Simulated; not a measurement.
# YIr2Si2, PBE0: a self-consistent calculation at fixed positions

Program: an electronic-structure code (development build), plane waves with its own PAW datasets. The cell is strained, with displaced atoms. It was generated, and needn't be a real material.

## Input

Lengths are in Å, energies in eV and positions fractional. Keys for the starting density, mixing and convergence are left out.

```yaml
crystal:
  lattice:
    - [0.017414, 3.926581, -0.002755]
    - [3.987917, 0.017414, 0.041496]
    - [1.951923, 1.975366, -4.783269]
  atoms:
    - { symbol: "Y", position: [0.993631, 0.028432, 0.961735] }
    - { symbol: Ir, position: [0.734961, 0.284402, 0.476769], spin: 1.0 }
    - { symbol: Ir, position: [0.213583, 0.801809, 0.516803], spin: 1.0 }
    - { symbol: Si, position: [0.426212, 0.379907, 0.215709] }
    - { symbol: Si, position: [0.581226, 0.664323, 0.744319] }
kpoints:
  mp_grid: { grid: [3, 3, 2], shift: [0, 0, 0] }
magnetization:
  spin_polarized: true
scf:
  occupations: { method: cold, width: 0.0343 }
hamiltonian:
  pseudopotentials: { kind: paw }
  xc: pbe0
basis:
  ecutwfc: 420
```

## Result

The hybrid ran on the mesh above. Its free energy and density were then corrected to a 5×5×4 mesh, by adding the change that a PBE run showed between the two meshes.

- Free energy: -28996.9150 eV per cell, -5799.3830 eV per atom (its zero depends on the PAW datasets)
- Valence electrons: 53
- k-points at the start of the run: 10
- Spin: collinear
- Total spin moment of the cell: about 0.2 μB

Electrons near each atom are the smooth valence density's integral over a sphere (radii in Å: Y 1.40, Ir 1.40, Si 1.40). The spheres may overlap, only waves up to 11 Å⁻¹ are summed, and the values aren't ionic charges. The spin moments are the program's own, from other spheres that don't overlap.

| Atom | Electrons | Spin moment, μB |
|---|---|---|
| Y 1 | 9.03 | 0.04 |
| Ir 2 | 16.58 | 0.03 |
| Ir 3 | 16.62 | 0.03 |
| Si 4 | 4.46 | 0.01 |
| Si 5 | 4.65 | 0.01 |

Long-wave Fourier components of the smooth valence density, as its integral over the cell times exp(-iG·r), in electrons:

| h k l | d, Å | Re | Im |
|---|---|---|---|
| 0 0 1 | 4.802 | -19.0 | 1.42 |
| 0 1 0 | 3.710 | 5.50 | -1.19 |
| 0 1 1 | 3.655 | -0.58 | 1.51 |
| 1 0 1 | 3.636 | 5.73 | 1.85 |
| 1 0 0 | 3.632 | 4.95 | 0.59 |
| 1 1 1 | 2.810 | -11.9 | 2.08 |
| 1 -1 0 | 2.785 | -10.4 | -6.56 |
| 0 1 -1 | 2.522 | 5.77 | -2.25 |
| 1 0 2 | 2.483 | 1.41 | 1.59 |
| 1 0 -1 | 2.479 | 1.31 | -1.30 |
| 0 1 2 | 2.471 | 9.05 | 0.15 |
| 1 1 0 | 2.440 | 19.6 | -2.29 |
| 1 -1 1 | 2.426 | 17.1 | 8.48 |
| 1 1 2 | 2.411 | 18.5 | 0.28 |

This state isn't known to be the ground state.
